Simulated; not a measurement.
# Bi2C2O8, a composed functional: a self-consistent calculation at fixed positions

Program: an electronic-structure code (development build), plane waves with its own PAW datasets. The cell is a crystal's, with a point defect. It was generated, and needn't be a real material.

## Input

Lengths are in Å, energies in eV and positions fractional. Keys for the starting density, mixing and convergence are left out.

```yaml
crystal:
  lattice:
    - [-0.016074, 3.896368, -0.041578]
    - [3.892537, -0.016069, 0.01488]
    - [1.895389, 2.05982, -11.190379]
  atoms:
    - { symbol: Bi, position: [0.626818, 0.717268, 0.620867] }
    - { symbol: Bi, position: [0.265271, 0.33276, 0.390587] }
    - { symbol: C, position: [0.951196, 0.925071, 0.179869] }
    - { symbol: C, position: [0.121858, 0.116938, 0.809111] }
    - { symbol: O, position: [0.280472, 0.774441, 0.482441] }
    - { symbol: O, position: [0.764725, 0.255143, 0.494741] }
    - { symbol: O, position: [0.637031, 0.971024, 0.125173] }
    - { symbol: O, position: [0.218371, 0.922128, 0.123103] }
    - { symbol: O, position: [0.361644, 0.056625, 0.87341] }
    - { symbol: O, position: [0.754096, 0.041565, 0.879031] }
    - { symbol: O, position: [0.816094, 0.841101, 0.302558] }
    - { symbol: O, position: [0.138313, 0.138287, 0.69827] }
kpoints:
  mp_grid: { grid: [5, 5, 2], shift: [0.5, 0.0, 0.0] }
magnetization:
  spin_polarized: false
scf:
  occupations: { method: fermi_dirac }
  lower_state_search: "off"
hamiltonian:
  pseudopotentials: { kind: paw }
  xc: { exchange: r2scan, correlation: pbe }
total_charge: -1
basis:
  ecutwfc: 500
```

## Result

- Free energy: -29848.1093 eV per cell, -2487.3424 eV per atom (its zero depends on the PAW datasets)
- Energy extrapolated to zero smearing: -29848.0691 eV per cell
- Valence electrons: 87
- k-points at the start of the run: 26
- Spin: not polarised

Electrons near each atom are the smooth valence density's integral over a sphere (radii in Å: Bi 1.40, C 1.06, O 0.95). The spheres may overlap, only waves up to 11 Å⁻¹ are summed, and the values aren't ionic charges.

| Atom | Electrons |
|---|---|
| Bi 1 | 12.58 |
| Bi 2 | 12.76 |
| C 3 | 5.84 |
| C 4 | 5.45 |
| O 5 | 5.75 |
| O 6 | 5.74 |
| O 7 | 5.72 |
| O 8 | 6.21 |
| O 9 | 5.96 |
| O 10 | 5.74 |
| O 11 | 5.83 |
| O 12 | 6.02 |

Long-wave Fourier components of the smooth valence density, as its integral over the cell times exp(-iG·r), in electrons:

| h k l | d, Å | Re | Im |
|---|---|---|---|
| 0 0 1 | 11.175 | -16.8 | -0.04 |
| 0 0 2 | 5.587 | 1.28 | 1.19 |
| 1 0 1 | 3.852 | 0.14 | -1.75 |
| 0 1 0 | 3.840 | 22.9 | 1.19 |
| 0 1 1 | 3.830 | 21.0 | 1.37 |
| 1 0 0 | 3.824 | -3.90 | -2.53 |
| 0 0 3 | 3.725 | -8.89 | -3.76 |
| 1 0 2 | 3.483 | 2.95 | 2.44 |
| 0 1 -1 | 3.461 | 13.2 | -2.17 |
| 0 1 2 | 3.439 | 11.4 | -3.88 |
| 1 0 -1 | 3.422 | 3.78 | 5.18 |
| 1 0 3 | 2.968 | -18.0 | -3.37 |
| 0 1 -2 | 2.946 | -22.6 | 1.61 |
| 0 1 3 | 2.925 | -24.5 | 4.01 |

This state isn't known to be the ground state.
